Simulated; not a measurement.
# Pt5Br2Al, PBE: a self-consistent calculation at fixed positions

Program: an electronic-structure code (development build), plane waves with its own PAW datasets. The cell is a known structure type with other elements put in, then strained and with its atoms displaced. It was generated, and needn't be a real material.

## Input

Lengths are in Å, energies in eV and positions fractional. Keys for the starting density, mixing and convergence are left out.

```yaml
crystal:
  lattice:
    - [-0.038926, 3.93933, 0.0108]
    - [3.884445, -0.038926, 0.008648]
    - [1.901887, 1.924137, -9.67219]
  atoms:
    - { symbol: Pt, position: [0.032429, 0.993218, 0.006384] }
    - { symbol: Br, position: [0.174424, 0.143323, 0.669844] }
    - { symbol: Br, position: [0.823662, 0.847082, 0.36609] }
    - { symbol: Pt, position: [0.623466, 0.0637, 0.825889] }
    - { symbol: Pt, position: [0.01171, 0.571315, 0.822604] }
    - { symbol: Pt, position: [0.411423, 0.880664, 0.177318] }
    - { symbol: Pt, position: [0.92807, 0.434171, 0.181094] }
    - { symbol: Al, position: [0.444392, 0.43787, 0.000256] }
kpoints:
  mp_grid: { grid: [5, 5, 2], shift: [0.0, 0.0, 0.0] }
magnetization:
  spin_polarized: false
scf:
  occupations: { method: fermi_dirac }
  lower_state_search: "off"
hamiltonian:
  pseudopotentials: { kind: paw }
  xc: pbe
basis:
  ecutwfc: 420
```

## Result

- Free energy: -68717.8594 eV per cell, -8589.7324 eV per atom (its zero depends on the PAW datasets)
- Energy extrapolated to zero smearing: -68717.8097 eV per cell
- Valence electrons: 107
- k-points at the start of the run: 26
- Spin: not polarised

Electrons near each atom are the smooth valence density's integral over a sphere (radii in Å: Pt 1.40, Br 1.40, Al 1.40). The spheres may overlap, only waves up to 11 Å⁻¹ are summed, and the values aren't ionic charges.

| Atom | Electrons |
|---|---|
| Pt 1 | 17.59 |
| Br 2 | 6.44 |
| Br 3 | 6.14 |
| Pt 4 | 17.51 |
| Pt 5 | 17.49 |
| Pt 6 | 17.30 |
| Pt 7 | 17.30 |
| Al 8 | 2.90 |

Long-wave Fourier components of the smooth valence density, as its integral over the cell times exp(-iG·r), in electrons:

| h k l | d, Å | Re | Im |
|---|---|---|---|
| 0 0 1 | 9.682 | 42.3 | -0.21 |
| 0 0 2 | 4.841 | -22.7 | 0.38 |
| 1 0 0 | 3.864 | 19.7 | 4.00 |
| 1 0 1 | 3.856 | 8.44 | 1.85 |
| 0 1 0 | 3.811 | 14.5 | 4.47 |
| 0 1 1 | 3.805 | 16.5 | 3.60 |
| 1 0 -1 | 3.370 | 13.5 | -2.64 |
| 1 0 2 | 3.354 | -5.99 | -3.71 |
| 0 1 -1 | 3.334 | 1.74 | -0.74 |
| 0 1 2 | 3.321 | 9.44 | 0.02 |
| 0 0 3 | 3.227 | -27.5 | -2.03 |
| 1 -1 0 | 2.793 | -24.0 | -1.05 |
| 1 0 -2 | 2.769 | 16.4 | -5.79 |
| 1 0 3 | 2.754 | 9.91 | -9.85 |

This state isn't known to be the ground state.
